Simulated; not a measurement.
# O6Ga2In2, PBE: a self-consistent calculation at fixed positions

Program: an electronic-structure code (development build), plane waves with its own PAW datasets. The cell matches entry 4031807 of the Crystallography Open Database, at 0.974 times its volume per atom.

## Input

Lengths are in Å, energies in eV and positions fractional. Keys for the starting density, mixing and convergence are left out.

```yaml
crystal:
  lattice:
    - [1.640512, 2.841446, 0.0]
    - [-1.640512, 2.841446, 0.0]
    - [0.0, 0.0, 11.933611]
  atoms:
    - { symbol: O, position: [0.3333, 0.3334, 0.0861] }
    - { symbol: O, position: [0.6666, 0.6667, 0.5861] }
    - { symbol: O, position: [0.3333, 0.3334, 0.4139] }
    - { symbol: O, position: [0.6667, 0.6667, 0.9139] }
    - { symbol: O, position: [0.0, 0.0, 0.25] }
    - { symbol: O, position: [0.0, 0.0, 0.75] }
    - { symbol: Ga, position: [0.3333, 0.3334, 0.25] }
    - { symbol: Ga, position: [0.6666, 0.6667, 0.75] }
    - { symbol: In, position: [0.0, 0.0, 0.0] }
    - { symbol: In, position: [0.0, 0.0, 0.5] }
kpoints:
  mp_grid: { grid: [6, 6, 2], shift: [0.0, 0.0, 0.5] }
magnetization:
  spin_polarized: false
scf:
  occupations: { method: fermi_dirac }
  lower_state_search: "off"
hamiltonian:
  pseudopotentials: { kind: paw }
  xc: pbe
basis:
  ecutwfc: 420
```

## Result

- Free energy: -22168.0322 eV per cell, -2216.8032 eV per atom (its zero depends on the PAW datasets)
- Energy extrapolated to zero smearing: -22168.0322 eV per cell
- Valence electrons: 88
- k-points at the start of the run: 36
- Spin: not polarised

Electrons near each atom are the smooth valence density's integral over a sphere (radii in Å: O 0.95, Ga 1.40, In 1.40). The spheres may overlap, only waves up to 11 Å⁻¹ are summed, and the values aren't ionic charges.

| Atom | Electrons |
|---|---|
| O 1 | 5.77 |
| O 2 | 5.77 |
| O 3 | 5.77 |
| O 4 | 5.77 |
| O 5 | 5.80 |
| O 6 | 5.80 |
| Ga 7 | 13.15 |
| Ga 8 | 13.15 |
| In 9 | 11.76 |
| In 10 | 11.76 |

Long-wave Fourier components of the smooth valence density, as its integral over the cell times exp(-iG·r), in electrons:

| h k l | d, Å | Re | Im |
|---|---|---|---|
| 0 0 2 | 5.967 | -1.71 | 0.00 |
| 0 0 4 | 2.983 | 31.7 | 0.00 |
| 0 1 0 | 2.841 | 5.73 | 0.01 |
| 1 0 0 | 2.841 | 5.74 | 0.00 |
| 1 1 0 | 2.841 | 5.74 | 0.00 |
| 0 1 1 | 2.764 | -22.7 | 0.01 |
| 0 1 -1 | 2.764 | 22.7 | -0.01 |
| 1 0 1 | 2.764 | -22.7 | 0.00 |
| 1 0 -1 | 2.764 | 22.7 | 0.01 |
| 1 1 1 | 2.764 | 22.7 | 0.00 |
| 1 1 -1 | 2.764 | -22.7 | 0.00 |
| 0 1 2 | 2.565 | 9.40 | 0.00 |
| 0 1 -2 | 2.565 | 9.40 | 0.00 |
| 1 0 2 | 2.565 | 9.40 | 0.00 |

This state isn't known to be the ground state.
